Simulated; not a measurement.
# Co2, PBE: a self-consistent calculation at fixed positions

Program: an electronic-structure code (development build), plane waves with its own PAW datasets. The system is an isolated atom, molecule or cluster in a periodic box.

## Input

Lengths are in Å, energies in eV and positions fractional. Keys for the starting density, mixing and convergence are left out.

```yaml
crystal:
  lattice:
    - [10.6582, 0.0, 0.0]
    - [0.0, 7.043434, 0.0]
    - [0.0, 0.0, 7.295373]
  atoms:
    - { symbol: Co, position: [0.473281, 0.867096, 0.011005] }
    - { symbol: Co, position: [0.590646, 0.614821, 0.76675] }
kpoints:
  mp_grid: { grid: [1, 1, 1], shift: [0.0, 0.0, 0.0] }
magnetization:
  spin_polarized: false
scf:
  occupations: { method: fermi_dirac }
  lower_state_search: "off"
hamiltonian:
  pseudopotentials: { kind: paw }
  xc: pbe
basis:
  ecutwfc: 420
```

## Result

- Free energy: -10241.9117 eV per cell, -5120.9558 eV per atom (its zero depends on the PAW datasets)
- Energy extrapolated to zero smearing: -10241.4996 eV per cell
- Valence electrons: 34
- k-points at the start of the run: 1
- Spin: not polarised

Electrons near each atom are the smooth valence density's integral over a sphere (radii in Å: Co 1.39). The spheres may overlap, only waves up to 11 Å⁻¹ are summed, and the values aren't ionic charges.

| Atom | Electrons |
|---|---|
| Co 1 | 15.79 |
| Co 2 | 15.79 |

Long-wave Fourier components of the smooth valence density, as its integral over the cell times exp(-iG·r), in electrons:

| h k l | d, Å | Re | Im |
|---|---|---|---|
| 1 0 0 | 10.658 | -30.2 | 6.15 |
| 0 0 1 | 7.295 | 17.7 | 14.8 |
| 0 1 0 | 7.043 | -1.27 | 22.4 |
| 1 0 1 | 6.020 | -25.1 | -13.6 |
| 1 0 -1 | 6.020 | -8.31 | 10.5 |
| 1 1 0 | 5.876 | -4.04 | -27.9 |
| 1 -1 0 | 5.876 | 3.21 | 12.2 |
| 2 0 0 | 5.329 | 20.8 | -8.84 |
| 0 1 1 | 5.067 | -0.47 | 0.50 |
| 0 1 -1 | 5.067 | 17.9 | 24.0 |
| 1 1 1 | 4.576 | 5.82 | -9.40 |
| 1 1 -1 | 4.576 | -20.6 | -18.3 |
| 1 -1 1 | 4.576 | -11.5 | 24.5 |
| 1 -1 -1 | 4.576 | -8.07 | -5.70 |

This state isn't known to be the ground state.
